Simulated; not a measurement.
# YPd2Si2, PBE: a self-consistent calculation at fixed positions

Program: an electronic-structure code (development build), plane waves with its own PAW datasets. The cell is strained, with displaced atoms. It was generated, and needn't be a real material.

## Input

Lengths are in Å, energies in eV and positions fractional. Keys for the starting density, mixing and convergence are left out.

```yaml
crystal:
  lattice:
    - [0.031007, 4.062696, 0.029732]
    - [4.181116, 0.031007, 0.095218]
    - [1.992469, 2.011382, -4.940025]
  atoms:
    - { symbol: "Y", position: [0.985441, 0.987082, 0.005081] }
    - { symbol: Pd, position: [0.763127, 0.280045, 0.469279] }
    - { symbol: Pd, position: [0.216396, 0.728076, 0.491299] }
    - { symbol: Si, position: [0.347955, 0.364355, 0.238541] }
    - { symbol: Si, position: [0.629286, 0.645355, 0.746402] }
kpoints:
  mp_grid: { grid: [5, 5, 4], shift: [0.5, 0.5, 0.0] }
magnetization:
  spin_polarized: false
scf:
  occupations: { method: cold, width: 0.13 }
  lower_state_search: "off"
hamiltonian:
  pseudopotentials: { kind: paw }
  xc: pbe
basis:
  ecutwfc: 420
```

## Result

- Free energy: -19070.2182 eV per cell, -3814.0436 eV per atom (its zero depends on the PAW datasets)
- Energy extrapolated to zero smearing: -19070.2176 eV per cell
- Valence electrons: 55
- k-points at the start of the run: 51
- Spin: not polarised

Electrons near each atom are the smooth valence density's integral over a sphere (radii in Å: Y 1.40, Pd 1.40, Si 1.40). The spheres may overlap, only waves up to 11 Å⁻¹ are summed, and the values aren't ionic charges.

| Atom | Electrons |
|---|---|
| Y 1 | 8.84 |
| Pd 2 | 17.67 |
| Pd 3 | 17.67 |
| Si 4 | 3.87 |
| Si 5 | 3.69 |

Long-wave Fourier components of the smooth valence density, as its integral over the cell times exp(-iG·r), in electrons:

| h k l | d, Å | Re | Im |
|---|---|---|---|
| 0 0 1 | 4.998 | -21.9 | -4.02 |
| 0 1 0 | 3.918 | -0.17 | 0.75 |
| 0 1 1 | 3.794 | 6.26 | 0.53 |
| 1 0 0 | 3.782 | 8.27 | 0.69 |
| 1 0 1 | 3.745 | 1.66 | -0.35 |
| 1 1 1 | 2.934 | -15.0 | -2.73 |
| 1 -1 0 | 2.891 | -15.7 | -1.78 |
| 0 1 -1 | 2.664 | 10.3 | -0.30 |
| 1 0 -1 | 2.594 | 0.85 | 0.83 |
| 1 1 0 | 2.578 | 23.3 | 1.49 |
| 1 0 2 | 2.559 | 5.06 | 0.28 |
| 0 1 2 | 2.549 | 4.42 | 0.00 |
| 1 -1 1 | 2.526 | 23.5 | 4.11 |
| 0 0 2 | 2.499 | 21.9 | 4.41 |

This state isn't known to be the ground state.
